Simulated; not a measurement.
# O9Pd3Sr6, PBE: a self-consistent calculation at fixed positions

Program: an electronic-structure code (development build), plane waves with its own PAW datasets. The cell is a slab in vacuum. It was generated, and needn't be a real material.

## Input

Lengths are in Å, energies in eV and positions fractional. Keys for the starting density, mixing and convergence are left out.

```yaml
crystal:
  lattice:
    - [3.616433, 0.0, 0.0]
    - [1.421066, -6.814926, 0.0]
    - [0.0, 0.0, 26.34765476]
  atoms:
    - { symbol: O, position: [0.953139, 0.108488, 0.36956035] }
    - { symbol: O, position: [0.856759, 0.282221, 0.50943668] }
    - { symbol: O, position: [0.761376, 0.457702, 0.65396006] }
    - { symbol: Pd, position: [0.007185, 0.008854, 0.29751109] }
    - { symbol: Pd, position: [0.908652, 0.199654, 0.44075568] }
    - { symbol: Pd, position: [0.804023, 0.371003, 0.58194129] }
    - { symbol: O, position: [0.136681, 0.712696, 0.32104356] }
    - { symbol: O, position: [0.063004, 0.894712, 0.46296893] }
    - { symbol: O, position: [0.947756, 0.076681, 0.60619437] }
    - { symbol: O, position: [0.764361, 0.482798, 0.41517345] }
    - { symbol: O, position: [0.666008, 0.655776, 0.55946065] }
    - { symbol: O, position: [0.567435, 0.834345, 0.70248892] }
    - { symbol: Sr, position: [0.318055, 0.362994, 0.34845284] }
    - { symbol: Sr, position: [0.222439, 0.553525, 0.4892902] }
    - { symbol: Sr, position: [0.134726, 0.719589, 0.6301375] }
    - { symbol: Sr, position: [0.576749, 0.839993, 0.39055014] }
    - { symbol: Sr, position: [0.49122, 0.022726, 0.53236912] }
    - { symbol: Sr, position: [0.394499, 0.195351, 0.67611516] }
kpoints:
  mp_grid: { grid: [5, 3, 1], shift: [0.0, 0.5, 0.0] }
magnetization:
  spin_polarized: false
scf:
  occupations: { method: fermi_dirac }
hamiltonian:
  pseudopotentials: { kind: paw }
  xc: pbe
basis:
  ecutwfc: 420
efield:
  axis: 3
  dipole_correction: true
```

## Result

- Free energy: -47299.2296 eV per cell, -2627.7350 eV per atom (its zero depends on the PAW datasets)
- Energy extrapolated to zero smearing: -47299.0304 eV per cell
- Valence electrons: 168
- k-points at the start of the run: 8
- Spin: not polarised

Electrons near each atom are the smooth valence density's integral over a sphere (radii in Å: O 0.95, Pd 1.40, Sr 1.40). The spheres may overlap, only waves up to 11 Å⁻¹ are summed, and the values aren't ionic charges.

| Atom | Electrons |
|---|---|
| O 1 | 5.70 |
| O 2 | 5.76 |
| O 3 | 5.59 |
| Pd 4 | 17.19 |
| Pd 5 | 17.75 |
| Pd 6 | 17.64 |
| O 7 | 5.50 |
| O 8 | 5.60 |
| O 9 | 5.59 |
| O 10 | 5.61 |
| O 11 | 5.62 |
| O 12 | 5.38 |
| Sr 13 | 8.09 |
| Sr 14 | 8.12 |
| Sr 15 | 8.08 |
| Sr 16 | 8.09 |
| Sr 17 | 8.10 |
| Sr 18 | 8.04 |

Long-wave Fourier components of the smooth valence density, as its integral over the cell times exp(-iG·r), in electrons:

| h k l | d, Å | Re | Im |
|---|---|---|---|
| 0 0 1 | 26.348 | -121 | -9.03 |
| 0 0 2 | 13.174 | 26.6 | 4.45 |
| 0 0 3 | 8.783 | 28.1 | 6.79 |
| 0 1 0 | 6.815 | 10.9 | -20.2 |
| 0 1 1 | 6.598 | -0.40 | 1.35 |
| 0 1 -1 | 6.598 | 0.44 | 37.2 |
| 0 0 4 | 6.587 | -19.1 | -7.58 |
| 0 1 2 | 6.053 | -14.9 | 3.01 |
| 0 1 -2 | 6.053 | -15.8 | -32.4 |
| 0 1 3 | 5.384 | 8.33 | 0.48 |
| 0 1 -3 | 5.384 | 11.3 | 10.6 |
| 0 0 5 | 5.269 | -6.12 | -4.30 |
| 0 1 4 | 4.736 | 14.3 | 3.03 |
| 0 1 -4 | 4.736 | 7.10 | 5.12 |

This state isn't known to be the ground state.
